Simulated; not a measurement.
# PbNa3Mn, r2SCAN: a self-consistent calculation at fixed positions

Program: an electronic-structure code (development build), plane waves with its own PAW datasets. The cell is a known structure type with other elements put in, at an estimated volume. It was generated, and needn't be a real material.

## Input

Lengths are in Å, energies in eV and positions fractional. Keys for the starting density, mixing and convergence are left out.

```yaml
crystal:
  lattice:
    - [5.411572, 0.0, 0.0]
    - [0.0, 5.411572, 0.0]
    - [0.0, 0.0, 5.411572]
  atoms:
    - { symbol: Pb, position: [0.5, 0.5, 0.5] }
    - { symbol: Na, position: [0.0, 0.5, 0.5] }
    - { symbol: Na, position: [0.5, 0.0, 0.5] }
    - { symbol: Na, position: [0.5, 0.5, 0.0] }
    - { symbol: Mn, position: [0.0, 0.0, 0.0] }
kpoints:
  mp_grid: { grid: [4, 4, 4], shift: [0.0, 0.0, 0.0] }
magnetization:
  spin_polarized: false
scf:
  occupations: { method: fermi_dirac, width: 0.0161 }
  lower_state_search: "off"
hamiltonian:
  pseudopotentials: { kind: paw }
  xc: r2scan
basis:
  ecutwfc: 500
```

## Result

- Free energy: -20282.8951 eV per cell, -4056.5790 eV per atom (its zero depends on the PAW datasets)
- Energy extrapolated to zero smearing: -20282.8897 eV per cell
- Valence electrons: 56
- k-points at the start of the run: 10
- Spin: not polarised

Electrons near each atom are the smooth valence density's integral over a sphere (radii in Å: Pb 1.40, Na 1.40, Mn 1.40). The spheres may overlap, only waves up to 11 Å⁻¹ are summed, and the values aren't ionic charges.

| Atom | Electrons |
|---|---|
| Pb 1 | 12.22 |
| Na 2 | 8.39 |
| Na 3 | 8.39 |
| Na 4 | 8.39 |
| Mn 5 | 13.71 |

Long-wave Fourier components of the smooth valence density, as its integral over the cell times exp(-iG·r), in electrons:

| h k l | d, Å | Re | Im |
|---|---|---|---|
| 0 0 1 | 5.412 | -6.18 | 0.00 |
| 0 1 0 | 5.412 | -6.18 | 0.00 |
| 1 0 0 | 5.412 | -6.18 | 0.00 |
| 0 1 1 | 3.827 | 13.8 | 0.00 |
| 0 1 -1 | 3.827 | 13.8 | 0.00 |
| 1 0 1 | 3.827 | 13.8 | 0.00 |
| 1 0 -1 | 3.827 | 13.8 | 0.00 |
| 1 1 0 | 3.827 | 13.8 | 0.00 |
| 1 -1 0 | 3.827 | 13.8 | 0.00 |
| 1 1 1 | 3.124 | 23.1 | 0.00 |
| 1 1 -1 | 3.124 | 23.1 | 0.00 |
| 1 -1 1 | 3.124 | 23.1 | 0.00 |
| 1 -1 -1 | 3.124 | 23.1 | 0.00 |
| 0 0 2 | 2.706 | 35.2 | 0.00 |

This state isn't known to be the ground state.
